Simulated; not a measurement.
# F6VNa, PBE: a self-consistent calculation at fixed positions

Program: an electronic-structure code (development build), plane waves with its own PAW datasets. The cell is a known structure type with other elements put in, at an estimated volume. It was generated, and needn't be a real material.

## Input

Lengths are in Å, energies in eV and positions fractional. Keys for the starting density, mixing and convergence are left out.

```yaml
crystal:
  lattice:
    - [0.0, 4.095055, 4.095055]
    - [4.095055, 0.0, 4.095055]
    - [4.095055, 4.095055, 0.0]
  atoms:
    - { symbol: F, position: [0.788, 0.212, 0.212] }
    - { symbol: F, position: [0.212, 0.788, 0.212] }
    - { symbol: F, position: [0.212, 0.788, 0.788] }
    - { symbol: F, position: [0.788, 0.212, 0.788] }
    - { symbol: F, position: [0.212, 0.212, 0.788] }
    - { symbol: F, position: [0.788, 0.788, 0.212] }
    - { symbol: V, position: [0.0, 0.0, 0.0], spin: 2.0 }
    - { symbol: Na, position: [0.5, 0.5, 0.5] }
kpoints:
  mp_grid: { grid: [4, 4, 4], shift: [0.0, 0.0, 0.0] }
magnetization:
  spin_polarized: true
scf:
  occupations: { method: fermi_dirac, width: 0.0113 }
hamiltonian:
  pseudopotentials: { kind: paw }
  xc: pbe
basis:
  ecutwfc: 420
```

## Result

- Free energy: -9254.6831 eV per cell, -1156.8354 eV per atom (its zero depends on the PAW datasets)
- Energy extrapolated to zero smearing: -9254.6831 eV per cell
- Valence electrons: 64
- k-points at the start of the run: 8
- Spin: collinear, with every site's spin moment under 0.01 μB

Electrons near each atom are the smooth valence density's integral over a sphere (radii in Å: F 0.96, V 1.40, Na 1.40). The spheres may overlap, only waves up to 11 Å⁻¹ are summed, and the values aren't ionic charges.

| Atom | Electrons |
|---|---|
| F 1 | 6.74 |
| F 2 | 6.74 |
| F 3 | 6.74 |
| F 4 | 6.74 |
| F 5 | 6.74 |
| F 6 | 6.74 |
| V 7 | 15.74 |
| Na 8 | 8.26 |

Long-wave Fourier components of the smooth valence density, as the integral over the cell of the density times exp(-iG·r), in electrons:

| h k l | d, Å | Re | Im |
|---|---|---|---|
| 0 0 1 | 4.729 | 11.6 | 0.00 |
| 0 1 0 | 4.729 | 11.6 | 0.00 |
| 1 0 0 | 4.729 | 11.6 | 0.00 |
| 1 1 1 | 4.729 | 11.6 | 0.00 |
| 0 1 1 | 4.095 | 30.6 | 0.00 |
| 1 0 1 | 4.095 | 30.6 | 0.00 |
| 1 1 0 | 4.095 | 30.6 | 0.00 |
| 0 1 -1 | 2.896 | 6.08 | 0.00 |
| 1 0 -1 | 2.896 | 6.08 | 0.00 |
| 1 1 2 | 2.896 | 6.08 | 0.00 |
| 1 2 1 | 2.896 | 6.08 | 0.00 |
| 1 -1 0 | 2.896 | 6.08 | 0.00 |
| 2 1 1 | 2.896 | 6.08 | 0.00 |
| 0 1 2 | 2.469 | -0.96 | 0.00 |

This state isn't known to be the ground state.
